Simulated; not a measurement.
# Si2As2Ta2, PBE: a self-consistent calculation at fixed positions

Program: an electronic-structure code (development build), plane waves with its own PAW datasets. The cell matches entry 9008349 of the Crystallography Open Database, at 0.988 times its volume per atom.

## Input

Lengths are in Å, energies in eV and positions fractional. Keys for the starting density, mixing and convergence are left out.

```yaml
crystal:
  lattice:
    - [3.484917, 0.0, 0.0]
    - [0.0, 3.484917, 0.0]
    - [0.0, 0.0, 7.825377]
  atoms:
    - { symbol: Si, position: [0.0, 0.0, 0.0] }
    - { symbol: Si, position: [0.5, 0.5, 0.0] }
    - { symbol: As, position: [0.5, 0.0, 0.609] }
    - { symbol: As, position: [0.0, 0.5, 0.391] }
    - { symbol: Ta, position: [0.5, 0.0, 0.256] }
    - { symbol: Ta, position: [0.0, 0.5, 0.744] }
kpoints:
  mp_grid: { grid: [5, 5, 3], shift: [0.0, 0.0, 0.0] }
magnetization:
  spin_polarized: false
scf:
  occupations: { method: fermi_dirac, width: 0.0221 }
  lower_state_search: "off"
hamiltonian:
  pseudopotentials: { kind: paw }
  xc: pbe
basis:
  ecutwfc: 420
```

## Result

- Free energy: -30851.4434 eV per cell, -5141.9072 eV per atom (its zero depends on the PAW datasets)
- Energy extrapolated to zero smearing: -30851.4421 eV per cell
- Valence electrons: 64
- k-points at the start of the run: 12
- Spin: not polarised

Electrons near each atom are the smooth valence density's integral over a sphere (radii in Å: Si 1.40, As 1.40, Ta 1.40). The spheres may overlap, only waves up to 11 Å⁻¹ are summed, and the values aren't ionic charges.

| Atom | Electrons |
|---|---|
| Si 1 | 3.87 |
| Si 2 | 3.87 |
| As 3 | 14.33 |
| As 4 | 14.33 |
| Ta 5 | 11.37 |
| Ta 6 | 11.37 |

Long-wave Fourier components of the smooth valence density, as its integral over the cell times exp(-iG·r), in electrons:

| h k l | d, Å | Re | Im |
|---|---|---|---|
| 0 0 1 | 7.825 | -15.9 | 0.00 |
| 0 0 2 | 3.913 | -8.49 | 0.00 |
| 0 1 1 | 3.183 | 0.00 | -0.85 |
| 0 1 -1 | 3.183 | 0.00 | 0.85 |
| 1 0 1 | 3.183 | 0.00 | 0.85 |
| 1 0 -1 | 3.183 | 0.00 | -0.85 |
| 0 0 3 | 2.608 | 10.9 | 0.00 |
| 0 1 2 | 2.602 | 0.00 | -17.0 |
| 0 1 -2 | 2.602 | 0.00 | 17.0 |
| 1 0 2 | 2.602 | 0.00 | 17.0 |
| 1 0 -2 | 2.602 | 0.00 | -17.0 |
| 1 1 0 | 2.464 | -26.4 | 0.00 |
| 1 -1 0 | 2.464 | -26.4 | 0.00 |
| 1 1 1 | 2.350 | 14.0 | 0.00 |

This state isn't known to be the ground state.
